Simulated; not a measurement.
# CsHgP3, a composed functional: a self-consistent calculation at fixed positions

Program: an electronic-structure code (development build), plane waves with its own PAW datasets. The cell is a known structure type with other elements put in, then strained and with its atoms displaced. It was generated, and needn't be a real material.

## Input

Lengths are in Å, energies in eV and positions fractional. Keys for the starting density, mixing and convergence are left out.

```yaml
crystal:
  lattice:
    - [4.790489, -0.003296, 0.006609]
    - [-0.003296, 4.786906, -0.001544]
    - [0.006609, -0.001544, 4.799164]
  atoms:
    - { symbol: Cs, position: [0.983973, 0.024268, 0.001113] }
    - { symbol: Hg, position: [0.482014, 0.535439, 0.465239] }
    - { symbol: P, position: [0.984436, 0.539561, 0.530138] }
    - { symbol: P, position: [0.480084, 0.050468, 0.509668] }
    - { symbol: P, position: [0.420829, 0.494957, 0.961562] }
kpoints:
  mp_grid: { grid: [4, 4, 4], shift: [0.0, 0.0, 0.0] }
magnetization:
  spin_polarized: false
scf:
  occupations: { method: tetrahedron }
  lower_state_search: "off"
hamiltonian:
  pseudopotentials: { kind: paw }
  xc: { exchange: r2scan, correlation: pbesol }
basis:
  ecutwfc: 500
```

## Result

- Free energy: -21817.3862 eV per cell, -4363.4772 eV per atom (its zero depends on the PAW datasets)
- Valence electrons: 44
- k-points at the start of the run: 36
- Spin: not polarised

Electrons near each atom are the smooth valence density's integral over a sphere (radii in Å: Cs 1.40, Hg 1.40, P 1.39). The spheres may overlap, only waves up to 11 Å⁻¹ are summed, and the values aren't ionic charges.

| Atom | Electrons |
|---|---|
| Cs 1 | 6.78 |
| Hg 2 | 19.13 |
| P 3 | 4.43 |
| P 4 | 4.45 |
| P 5 | 4.43 |

Long-wave Fourier components of the smooth valence density, as its integral over the cell times exp(-iG·r), in electrons:

| h k l | d, Å | Re | Im |
|---|---|---|---|
| 0 0 1 | 4.799 | -13.6 | -1.91 |
| 1 0 0 | 4.790 | -13.4 | -2.95 |
| 0 1 0 | 4.787 | -13.6 | 2.38 |
| 1 0 1 | 3.395 | 14.9 | 3.62 |
| 0 1 -1 | 3.390 | 13.9 | -5.46 |
| 1 -1 0 | 3.388 | 14.3 | 4.71 |
| 0 1 1 | 3.388 | 15.0 | -1.36 |
| 1 0 -1 | 3.386 | 15.1 | -1.82 |
| 1 1 0 | 3.384 | 14.7 | 0.21 |
| 1 -1 1 | 2.771 | -3.67 | -3.85 |
| 1 1 1 | 2.767 | -5.40 | -1.26 |
| 1 -1 -1 | 2.765 | -5.31 | 1.03 |
| 1 1 -1 | 2.764 | -4.41 | 3.96 |
| 0 0 2 | 2.400 | 13.1 | 4.27 |

This state isn't known to be the ground state.
